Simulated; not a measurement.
# Cl2N2Ca4, BLYP: a self-consistent calculation at fixed positions

Program: an electronic-structure code (development build), plane waves with its own PAW datasets. The cell is a known structure type with other elements put in, then strained and with its atoms displaced. It was generated, and needn't be a real material.

## Input

Lengths are in Å, energies in eV and positions fractional. Keys for the starting density, mixing and convergence are left out.

```yaml
crystal:
  lattice:
    - [1.794939, 3.086488, -0.059282]
    - [-1.737427, 3.053284, 0.011857]
    - [-0.407002, -0.156652, 20.651501]
  atoms:
    - { symbol: Cl, position: [0.34366, 0.288112, 0.741756] }
    - { symbol: Cl, position: [0.651199, 0.676079, 0.250151] }
    - { symbol: "N", position: [0.991264, 0.96405, 0.998534] }
    - { symbol: "N", position: [0.006407, 0.980348, 0.499718] }
    - { symbol: Ca, position: [0.306411, 0.317784, 0.078647] }
    - { symbol: Ca, position: [0.737543, 0.605395, 0.586403] }
    - { symbol: Ca, position: [0.27276, 0.365758, 0.42336] }
    - { symbol: Ca, position: [0.621305, 0.655553, 0.912699] }
kpoints:
  mp_grid: { grid: [6, 6, 1], shift: [0.0, 0.5, 0.5] }
magnetization:
  spin_polarized: false
scf:
  occupations: { method: gaussian, width: 0.1145 }
  lower_state_search: "off"
hamiltonian:
  pseudopotentials: { kind: paw }
  xc: blyp
basis:
  ecutwfc: 420
```

## Result

- Free energy: -10235.0718 eV per cell, -1279.3840 eV per atom (its zero depends on the PAW datasets)
- Energy extrapolated to zero smearing: -10235.0580 eV per cell
- Valence electrons: 64
- k-points at the start of the run: 18
- Spin: not polarised

Electrons near each atom are the smooth valence density's integral over a sphere (radii in Å: Cl 1.28, N 1.02, Ca 1.40). The spheres may overlap, only waves up to 11 Å⁻¹ are summed, and the values aren't ionic charges.

| Atom | Electrons |
|---|---|
| Cl 1 | 6.08 |
| Cl 2 | 6.04 |
| N 3 | 4.55 |
| N 4 | 4.57 |
| Ca 5 | 8.42 |
| Ca 6 | 8.38 |
| Ca 7 | 8.45 |
| Ca 8 | 8.39 |

Long-wave Fourier components of the smooth valence density, as the integral over the cell of the density times exp(-iG·r), in electrons:

| h k l | d, Å | Re | Im |
|---|---|---|---|
| 0 0 1 | 20.637 | -0.46 | 1.01 |
| 0 0 2 | 10.319 | 15.5 | -0.67 |
| 0 0 3 | 6.879 | 0.56 | 0.25 |
| 0 0 4 | 5.159 | 6.98 | 1.47 |
| 0 0 5 | 4.128 | -1.73 | -3.36 |
| 0 0 6 | 3.440 | -24.9 | -0.76 |
| 1 0 0 | 3.084 | -4.34 | -1.43 |
| 1 0 -1 | 3.070 | 0.18 | 0.23 |
| 1 1 0 | 3.069 | -9.01 | -1.23 |
| 1 1 -1 | 3.042 | -1.96 | -1.28 |
| 0 1 0 | 3.036 | -9.22 | -0.28 |
| 1 0 1 | 3.032 | -8.36 | -1.65 |
| 1 1 1 | 3.029 | 5.09 | 0.28 |
| 0 1 1 | 3.015 | 0.29 | 0.43 |

This state isn't known to be the ground state.
